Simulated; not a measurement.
# Zn2SiCuS4, HSE06: a self-consistent calculation at fixed positions

Program: an electronic-structure code (development build), plane waves with its own PAW datasets. The cell is a crystal's, with a point defect. It was generated, and needn't be a real material.

## Input

Lengths are in Å, energies in eV and positions fractional. Keys for the starting density, mixing and convergence are left out.

```yaml
crystal:
  lattice:
    - [-0.054342, 5.230418, -0.015468]
    - [5.510172, -0.054342, -0.055548]
    - [2.782748, 2.603307, -5.354528]
  atoms:
    - { symbol: Zn, position: [0.755623, 0.23453, 0.499992] }
    - { symbol: Zn, position: [0.227224, 0.739529, 0.496387] }
    - { symbol: Si, position: [0.992897, 0.994805, 0.004743] }
    - { symbol: Cu, position: [0.504127, 0.517978, 0.99254] }
    - { symbol: S, position: [0.632433, 0.629296, 0.247765] }
    - { symbol: S, position: [0.35943, 0.859538, 0.771358] }
    - { symbol: S, position: [0.129035, 0.139306, 0.23711] }
    - { symbol: S, position: [0.895801, 0.392204, 0.72666] }
kpoints:
  mp_grid: { grid: [2, 2, 2], shift: [0, 0, 0] }
magnetization:
  spin_polarized: false
scf:
  occupations: { method: fermi_dirac }
hamiltonian:
  pseudopotentials: { kind: paw }
  xc: hse06
basis:
  ecutwfc: 420
```

## Result

The hybrid ran on the mesh above. Its free energy and density were then corrected to a 4×4×4 mesh, by adding the change that a PBE run showed between the two meshes.

- Free energy: -17512.2584 eV per cell, -2189.0323 eV per atom (its zero depends on the PAW datasets)
- Valence electrons: 71
- k-points at the start of the run: 8
- Spin: not polarised

Electrons near each atom are the smooth valence density's integral over a sphere (radii in Å: Zn 1.40, Si 1.40, Cu 1.40, S 1.32). The spheres may overlap, only waves up to 11 Å⁻¹ are summed, and the values aren't ionic charges.

| Atom | Electrons |
|---|---|
| Zn 1 | 11.45 |
| Zn 2 | 11.61 |
| Si 3 | 3.44 |
| Cu 4 | 18.81 |
| S 5 | 5.50 |
| S 6 | 5.51 |
| S 7 | 5.49 |
| S 8 | 5.58 |

Long-wave Fourier components of the smooth valence density, as its integral over the cell times exp(-iG·r), in electrons:

| h k l | d, Å | Re | Im |
|---|---|---|---|
| 0 0 1 | 5.318 | -0.70 | 0.47 |
| 0 1 1 | 4.933 | -14.5 | 1.34 |
| 0 1 0 | 4.851 | -15.1 | 2.47 |
| 1 0 1 | 4.704 | -16.6 | -0.88 |
| 1 0 0 | 4.682 | -12.1 | 0.00 |
| 1 -1 0 | 3.832 | -1.08 | 2.17 |
| 1 1 1 | 3.755 | -0.91 | -3.90 |
| 1 -1 -1 | 3.123 | 33.3 | 11.3 |
| 1 -1 1 | 3.095 | 33.1 | -9.35 |
| 1 1 2 | 3.094 | 32.7 | 13.2 |
| 1 1 0 | 3.041 | 31.7 | -10.4 |
| 0 1 2 | 3.010 | -14.6 | 0.81 |
| 0 1 -1 | 2.954 | -12.8 | 2.97 |
| 1 0 2 | 2.943 | -11.4 | -1.73 |

This state isn't known to be the ground state.
